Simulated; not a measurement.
# O2Se3Sm2Cd2, PBE: a self-consistent calculation at fixed positions

Program: an electronic-structure code (development build), plane waves with its own PAW datasets. The cell is a stack of two films. It was generated, and needn't be a real material.

## Input

Lengths are in Å, energies in eV and positions fractional. Keys for the starting density, mixing and convergence are left out.

```yaml
crystal:
  lattice:
    - [3.999832, 0.012227, -0.004886]
    - [1.989325, -3.491904, 0.009787]
    - [-0.017156, -0.049585, 14.072965]
  atoms:
    - { symbol: O, position: [0.870066, 0.926781, 0.055719] }
    - { symbol: O, position: [0.585779, 0.520306, 0.371307] }
    - { symbol: Se, position: [0.225582, 0.266448, 0.2124] }
    - { symbol: Sm, position: [0.991162, 0.831168, 0.362583] }
    - { symbol: Sm, position: [0.510233, 0.538865, 0.077665] }
    - { symbol: Cd, position: [0.881732, 0.072681, 0.544629] }
    - { symbol: Cd, position: [0.222788, 0.417344, 0.820599] }
    - { symbol: Se, position: [0.225807, 0.333168, 0.608117] }
    - { symbol: Se, position: [0.641791, 0.698458, 0.8693] }
kpoints:
  mp_grid: { grid: [5, 5, 2], shift: [0.5, 0.0, 0.0] }
magnetization:
  spin_polarized: false
scf:
  occupations: { method: fermi_dirac }
  lower_state_search: "off"
hamiltonian:
  pseudopotentials: { kind: paw }
  xc: pbe
basis:
  ecutwfc: 420
```

## Result

- Free energy: -50537.4140 eV per cell, -5615.2682 eV per atom (its zero depends on the PAW datasets)
- Energy extrapolated to zero smearing: -50536.6738 eV per cell
- Valence electrons: 132
- k-points at the start of the run: 26
- Spin: not polarised

Electrons near each atom are the smooth valence density's integral over a sphere (radii in Å: O 0.95, Se 1.40, Sm 1.40, Cd 1.40). The spheres may overlap, only waves up to 11 Å⁻¹ are summed, and the values aren't ionic charges.

| Atom | Electrons |
|---|---|
| O 1 | 5.61 |
| O 2 | 5.63 |
| Se 3 | 15.08 |
| Sm 4 | 13.87 |
| Sm 5 | 13.77 |
| Cd 6 | 19.05 |
| Cd 7 | 19.12 |
| Se 8 | 15.25 |
| Se 9 | 15.48 |

Long-wave Fourier components of the smooth valence density, as its integral over the cell times exp(-iG·r), in electrons:

| h k l | d, Å | Re | Im |
|---|---|---|---|
| 0 0 1 | 14.073 | -3.13 | 3.83 |
| 0 0 2 | 7.036 | 2.51 | 2.26 |
| 0 0 3 | 4.691 | -22.4 | 12.9 |
| 0 0 4 | 3.518 | -29.6 | -42.3 |
| 0 1 0 | 3.498 | -15.8 | -10.8 |
| 1 0 0 | 3.481 | 8.59 | -11.4 |
| 1 1 0 | 3.463 | -5.61 | 16.6 |
| 0 1 1 | 3.400 | -16.3 | 3.82 |
| 0 1 -1 | 3.389 | -23.7 | 24.2 |
| 1 0 -1 | 3.384 | -27.0 | 0.70 |
| 1 0 1 | 3.375 | -20.7 | -2.93 |
| 1 1 1 | 3.364 | -14.2 | -26.3 |
| 1 1 -1 | 3.362 | -9.28 | 4.23 |
| 0 1 2 | 3.141 | -12.3 | -1.29 |

This state isn't known to be the ground state.
